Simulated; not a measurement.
# GdPd3BCa2Ni2Ge2H2, PBE: a self-consistent calculation at fixed positions

Program: an electronic-structure code (development build), plane waves with its own PAW datasets. The cell is a stack of two films. It was generated, and needn't be a real material.

## Input

Lengths are in Å, energies in eV and positions fractional. Keys for the starting density, mixing and convergence are left out.

```yaml
crystal:
  lattice:
    - [4.076609, 0.036546, -0.001365]
    - [0.036546, 4.116374, -0.023092]
    - [-0.004045, -0.068446, 12.149768]
  atoms:
    - { symbol: Gd, position: [0.51313, 0.167443, 0.26606] }
    - { symbol: Pd, position: [0.344631, 0.640006, 0.101022] }
    - { symbol: Pd, position: [0.954466, 0.143679, 0.089886] }
    - { symbol: Pd, position: [0.960391, 0.621834, 0.257411] }
    - { symbol: B, position: [0.950282, 0.624715, 0.083341] }
    - { symbol: Ca, position: [0.658305, 0.359827, 0.926658] }
    - { symbol: Ca, position: [0.184485, 0.886211, 0.763771] }
    - { symbol: Ni, position: [0.169102, 0.316399, 0.520563] }
    - { symbol: Ni, position: [0.690713, 0.835454, 0.53786] }
    - { symbol: Ge, position: [0.651238, 0.367998, 0.614599] }
    - { symbol: Ge, position: [0.135745, 0.852115, 0.440551] }
    - { symbol: H, position: [0.124069, 0.367383, 0.837101] }
    - { symbol: H, position: [0.60959, 0.836496, 0.828983] }
kpoints:
  mp_grid: { grid: [5, 5, 2], shift: [0.0, 0.0, 0.0] }
magnetization:
  spin_polarized: false
scf:
  occupations: { method: fermi_dirac }
  lower_state_search: "off"
hamiltonian:
  pseudopotentials: { kind: paw }
  xc: pbe
basis:
  ecutwfc: 420
```

## Result

- Free energy: -54335.8600 eV per cell, -4179.6815 eV per atom (its zero depends on the PAW datasets)
- Energy extrapolated to zero smearing: -54335.3556 eV per cell
- Valence electrons: 161
- k-points at the start of the run: 26
- Spin: not polarised

Electrons near each atom are the smooth valence density's integral over a sphere (radii in Å: Gd 1.40, Pd 1.40, B 1.15, Ca 1.40, Ni 1.38, Ge 1.40, H 0.66). The spheres may overlap, only waves up to 11 Å⁻¹ are summed, and the values aren't ionic charges.

| Atom | Electrons |
|---|---|
| Gd 1 | 16.02 |
| Pd 2 | 18.07 |
| Pd 3 | 17.78 |
| Pd 4 | 17.68 |
| B 5 | 4.28 |
| Ca 6 | 8.73 |
| Ca 7 | 8.50 |
| Ni 8 | 17.93 |
| Ni 9 | 17.99 |
| Ge 10 | 13.27 |
| Ge 11 | 13.48 |
| H 12 | 0.67 |
| H 13 | 0.69 |

Long-wave Fourier components of the smooth valence density, as its integral over the cell times exp(-iG·r), in electrons:

| h k l | d, Å | Re | Im |
|---|---|---|---|
| 0 0 1 | 12.149 | -18.5 | -29.9 |
| 0 0 2 | 6.075 | 19.6 | -33.5 |
| 0 1 0 | 4.116 | -3.93 | -1.30 |
| 1 0 0 | 4.076 | 9.81 | -1.53 |
| 0 0 3 | 4.050 | -27.0 | 12.3 |
| 0 1 -1 | 3.912 | -11.5 | -5.88 |
| 0 1 1 | 3.885 | -1.94 | -2.38 |
| 1 0 -1 | 3.865 | 7.05 | 9.61 |
| 1 0 1 | 3.864 | -6.67 | -11.1 |
| 0 1 -2 | 3.425 | 6.78 | -12.1 |
| 0 1 2 | 3.390 | -3.93 | 5.31 |
| 1 0 -2 | 3.385 | -1.72 | -3.68 |
| 1 0 2 | 3.384 | 11.5 | 0.60 |
| 0 0 4 | 3.037 | 17.9 | -31.8 |

This state isn't known to be the ground state.
